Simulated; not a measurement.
# F6ZrV, PBE +U: a self-consistent calculation at fixed positions

Program: an electronic-structure code (development build), plane waves with its own PAW datasets. The cell is strained, with displaced atoms. It was generated, and needn't be a real material.

## Input

Lengths are in Å, energies in eV and positions fractional. Keys for the starting density, mixing and convergence are left out.

```yaml
crystal:
  lattice:
    - [-0.015011, 4.18014, 4.142384]
    - [4.189286, 0.016289, 4.111084]
    - [4.199917, 4.159471, 0.005658]
  atoms:
    - { symbol: F, position: [0.254487, 0.741566, 0.239349] }
    - { symbol: F, position: [0.265484, 0.740958, 0.7453] }
    - { symbol: F, position: [0.766324, 0.246188, 0.751439] }
    - { symbol: F, position: [0.749648, 0.260438, 0.242658] }
    - { symbol: F, position: [0.23695, 0.251078, 0.750309] }
    - { symbol: F, position: [0.756446, 0.750435, 0.238341] }
    - { symbol: Zr, position: [0.98039, 0.025116, 0.00979] }
    - { symbol: V, position: [0.497764, 0.507975, 0.510532] }
kpoints:
  mp_grid: { grid: [4, 4, 4], shift: [0.0, 0.0, 0.0] }
magnetization:
  spin_polarized: true
scf:
  occupations: { method: fermi_dirac }
hamiltonian:
  pseudopotentials: { kind: paw }
  xc: pbe
  hubbard:
    projectors: all-electron-ortho-atomic
    sites: [{ species: V, l: d, u_eff: 4.14 }]
    double_counting: amf
basis:
  ecutwfc: 420
```

## Result

- Free energy: -11958.2650 eV per cell, -1494.7831 eV per atom (its zero depends on the PAW datasets)
- Energy extrapolated to zero smearing: -11958.2650 eV per cell
- Valence electrons: 67
- k-points at the start of the run: 36
- Spin: collinear
- Total spin moment of the cell: about 1.0 μB

Electrons near each atom are the smooth valence density's integral over a sphere (radii in Å: F 0.96, Zr 1.40, V 1.40). The spheres may overlap, only waves up to 11 Å⁻¹ are summed, and the values aren't ionic charges. The spin moments are the program's own, from other spheres that don't overlap.

| Atom | Electrons | Spin moment, μB |
|---|---|---|
| F 1 | 6.71 | 0.00 |
| F 2 | 6.72 | 0.03 |
| F 3 | 6.75 | 0.00 |
| F 4 | 6.74 | 0.01 |
| F 5 | 6.74 | 0.00 |
| F 6 | 6.74 | 0.00 |
| Zr 7 | 10.28 | 0.01 |
| V 8 | 12.11 | 0.70 |

Eigenvalues of the Hubbard occupation matrices (spin up; spin down):

- V 8 3d: 0.03 0.09 0.10 0.99 0.99; 0.04 0.04 0.09 0.11 0.99

Long-wave Fourier components of the smooth valence density, as its integral over the cell times exp(-iG·r), in electrons:

| h k l | d, Å | Re | Im |
|---|---|---|---|
| 1 0 0 | 4.832 | -1.52 | 0.79 |
| 1 1 1 | 4.809 | -0.67 | 0.33 |
| 0 0 1 | 4.800 | -0.99 | 0.24 |
| 0 1 0 | 4.783 | -3.20 | -0.66 |
| 0 1 1 | 4.202 | 29.8 | -2.01 |
| 1 0 1 | 4.162 | 29.9 | 0.99 |
| 1 1 0 | 4.124 | 29.8 | -1.81 |
| 1 -1 0 | 2.958 | 2.87 | 4.05 |
| 1 1 2 | 2.955 | 2.89 | -1.97 |
| 1 0 -1 | 2.952 | 2.94 | 1.82 |
| 2 1 1 | 2.942 | 3.12 | -1.35 |
| 1 2 1 | 2.934 | 2.66 | -2.60 |
| 0 1 -1 | 2.916 | 2.90 | -0.54 |
| 1 -1 -1 | 2.534 | -0.96 | 0.62 |

This state isn't known to be the ground state.
